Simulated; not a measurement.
# InN2Br2, a composed functional: a self-consistent calculation at fixed positions

Program: an electronic-structure code (development build), plane waves with its own PAW datasets. The cell is a known structure type with other elements put in, at an estimated volume. It was generated, and needn't be a real material.

## Input

Lengths are in Å, energies in eV and positions fractional. Keys for the starting density, mixing and convergence are left out.

```yaml
crystal:
  lattice:
    - [4.349518, 4.349518, 0.0]
    - [4.349518, -4.349518, 0.0]
    - [0.0, 0.0, -4.20199]
  atoms:
    - { symbol: In, position: [0.0, 0.0, 0.0] }
    - { symbol: "N", position: [0.25, 0.75, 0.0] }
    - { symbol: "N", position: [0.75, 0.25, 0.0] }
    - { symbol: Br, position: [0.233, 0.233, 0.5] }
    - { symbol: Br, position: [0.767, 0.767, 0.5] }
kpoints:
  mp_grid: { grid: [3, 3, 4], shift: [0.5, 0.5, 0.5] }
magnetization:
  spin_polarized: false
scf:
  occupations: { method: fermi_dirac }
  lower_state_search: "off"
hamiltonian:
  pseudopotentials: { kind: paw }
  xc:
    exchange: { pbe: { weight: 1.0, kappa: 1.249, mu: 0.2582 } }
    correlation: pbe
basis:
  ecutwfc: 420
```

## Result

- Free energy: -12022.7978 eV per cell, -2404.5596 eV per atom (its zero depends on the PAW datasets)
- Energy extrapolated to zero smearing: -12022.5522 eV per cell
- Valence electrons: 37
- k-points at the start of the run: 8
- Spin: not polarised

Electrons near each atom are the smooth valence density's integral over a sphere (radii in Å: In 1.40, N 1.02, Br 1.40). The spheres may overlap, only waves up to 11 Å⁻¹ are summed, and the values aren't ionic charges.

| Atom | Electrons |
|---|---|
| In 1 | 11.40 |
| N 2 | 4.20 |
| N 3 | 4.20 |
| Br 4 | 5.92 |
| Br 5 | 5.92 |

Long-wave Fourier components of the smooth valence density, as its integral over the cell times exp(-iG·r), in electrons:

| h k l | d, Å | Re | Im |
|---|---|---|---|
| 0 1 0 | 6.151 | 12.1 | 0.00 |
| 1 0 0 | 6.151 | 12.1 | 0.00 |
| 1 1 0 | 4.349 | 8.83 | 0.00 |
| 1 -1 0 | 4.349 | 10.6 | 0.00 |
| 0 0 1 | 4.202 | 8.54 | 0.00 |
| 0 1 1 | 3.470 | 7.55 | 0.00 |
| 0 1 -1 | 3.470 | 7.55 | 0.00 |
| 1 0 1 | 3.470 | 7.55 | 0.00 |
| 1 0 -1 | 3.470 | 7.55 | 0.00 |
| 0 2 0 | 3.076 | -4.55 | 0.00 |
| 2 0 0 | 3.076 | -4.55 | 0.00 |
| 1 1 1 | 3.022 | 19.7 | 0.00 |
| 1 1 -1 | 3.022 | 19.7 | 0.00 |
| 1 -1 1 | 3.022 | -4.58 | 0.00 |

This state isn't known to be the ground state.
